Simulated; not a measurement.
# Sn, PBE: a self-consistent calculation at fixed positions

Program: an electronic-structure code (development build), plane waves with its own PAW datasets. The cell is a known structure type with other elements put in, at an estimated volume. It was generated, and needn't be a real material.

## Input

Lengths are in Å, energies in eV and positions fractional. Keys for the starting density, mixing and convergence are left out.

```yaml
crystal:
  lattice:
    - [0.0, 2.515496, 2.515496]
    - [2.515496, 0.0, 2.515496]
    - [2.515496, 2.515496, 0.0]
  atoms:
    - { symbol: Sn, position: [0.0, 0.0, 0.0] }
kpoints:
  mp_grid: { grid: [6, 6, 6], shift: [0.0, 0.0, 0.0] }
magnetization:
  spin_polarized: false
scf:
  occupations: { method: fermi_dirac, width: 0.0486 }
  lower_state_search: "off"
hamiltonian:
  pseudopotentials: { kind: paw }
  xc: pbe
basis:
  ecutwfc: 420
```

## Result

- Free energy: -6023.9948 eV per cell, -6023.9948 eV per atom (its zero depends on the PAW datasets)
- Energy extrapolated to zero smearing: -6023.9895 eV per cell
- Valence electrons: 14
- k-points at the start of the run: 16
- Spin: not polarised

Electrons near each atom are the smooth valence density's integral over a sphere (radii in Å: Sn 1.40). The spheres may overlap, only waves up to 11 Å⁻¹ are summed, and the values aren't ionic charges.

| Atom | Electrons |
|---|---|
| Sn 1 | 12.03 |

Long-wave Fourier components of the smooth valence density, as its integral over the cell times exp(-iG·r), in electrons:

| h k l | d, Å | Re | Im |
|---|---|---|---|
| 0 0 1 | 2.905 | 7.87 | 0.00 |
| 0 1 0 | 2.905 | 7.87 | 0.00 |
| 1 0 0 | 2.905 | 7.87 | 0.00 |
| 1 1 1 | 2.905 | 7.87 | 0.00 |
| 0 1 1 | 2.515 | 6.83 | 0.00 |
| 1 0 1 | 2.515 | 6.83 | 0.00 |
| 1 1 0 | 2.515 | 6.83 | 0.00 |
| 0 1 -1 | 1.779 | 4.44 | 0.00 |
| 1 0 -1 | 1.779 | 4.44 | 0.00 |
| 1 1 2 | 1.779 | 4.44 | 0.00 |
| 1 2 1 | 1.779 | 4.44 | 0.00 |
| 1 -1 0 | 1.779 | 4.44 | 0.00 |
| 2 1 1 | 1.779 | 4.44 | 0.00 |
| 0 1 2 | 1.517 | 3.35 | 0.00 |

This state isn't known to be the ground state.
